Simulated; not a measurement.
# HoRu2Na, PBE: a self-consistent calculation at fixed positions

Program: an electronic-structure code (development build), plane waves with its own PAW datasets. The cell is a known structure type with other elements put in, then strained and with its atoms displaced. It was generated, and needn't be a real material.

## Input

Lengths are in Å, energies in eV and positions fractional. Keys for the starting density, mixing and convergence are left out.

```yaml
crystal:
  lattice:
    - [1.937397, 3.297651, 0.023576]
    - [-1.891699, 3.271268, 0.028392]
    - [-0.023285, -2.139465, 6.345039]
  atoms:
    - { symbol: Ho, position: [0.978538, 0.006501, 0.007508] }
    - { symbol: Ru, position: [0.247336, 0.271293, 0.769671] }
    - { symbol: Ru, position: [0.796277, 0.714872, 0.248019] }
    - { symbol: Na, position: [0.526656, 0.45038, 0.480423] }
kpoints:
  mp_grid: { grid: [6, 6, 3], shift: [0.5, 0.0, 0.0] }
magnetization:
  spin_polarized: false
scf:
  occupations: { method: fermi_dirac }
  lower_state_search: "off"
hamiltonian:
  pseudopotentials: { kind: paw }
  xc: pbe
basis:
  ecutwfc: 420
```

## Result

- Free energy: -24556.1204 eV per cell, -6139.0301 eV per atom (its zero depends on the PAW datasets)
- Energy extrapolated to zero smearing: -24555.7968 eV per cell
- Valence electrons: 62
- k-points at the start of the run: 54
- Spin: not polarised

Electrons near each atom are the smooth valence density's integral over a sphere (radii in Å: Ho 1.40, Ru 1.40, Na 1.40). The spheres may overlap, only waves up to 11 Å⁻¹ are summed, and the values aren't ionic charges.

| Atom | Electrons |
|---|---|
| Ho 1 | 19.39 |
| Ru 2 | 14.97 |
| Ru 3 | 15.05 |
| Na 4 | 8.63 |

Long-wave Fourier components of the smooth valence density, as its integral over the cell times exp(-iG·r), in electrons:

| h k l | d, Å | Re | Im |
|---|---|---|---|
| 0 0 1 | 6.362 | 12.5 | -2.00 |
| 1 0 0 | 3.282 | 10.6 | 2.67 |
| 0 1 0 | 3.246 | 4.05 | -2.84 |
| 1 1 -1 | 3.228 | 6.29 | 1.89 |
| 0 0 2 | 3.181 | 0.60 | 2.56 |
| 1 0 -1 | 3.137 | 0.67 | 2.20 |
| 1 1 0 | 3.120 | 0.61 | 4.16 |
| 0 1 -1 | 3.099 | 0.78 | -0.61 |
| 1 0 1 | 2.737 | 36.3 | -2.55 |
| 0 1 1 | 2.720 | 35.3 | 1.35 |
| 1 1 -2 | 2.685 | 35.7 | 2.00 |
| 1 1 1 | 2.509 | 4.33 | -0.80 |
| 1 0 -2 | 2.501 | 1.16 | 5.26 |
| 0 1 -2 | 2.479 | 6.14 | 0.29 |

This state isn't known to be the ground state.
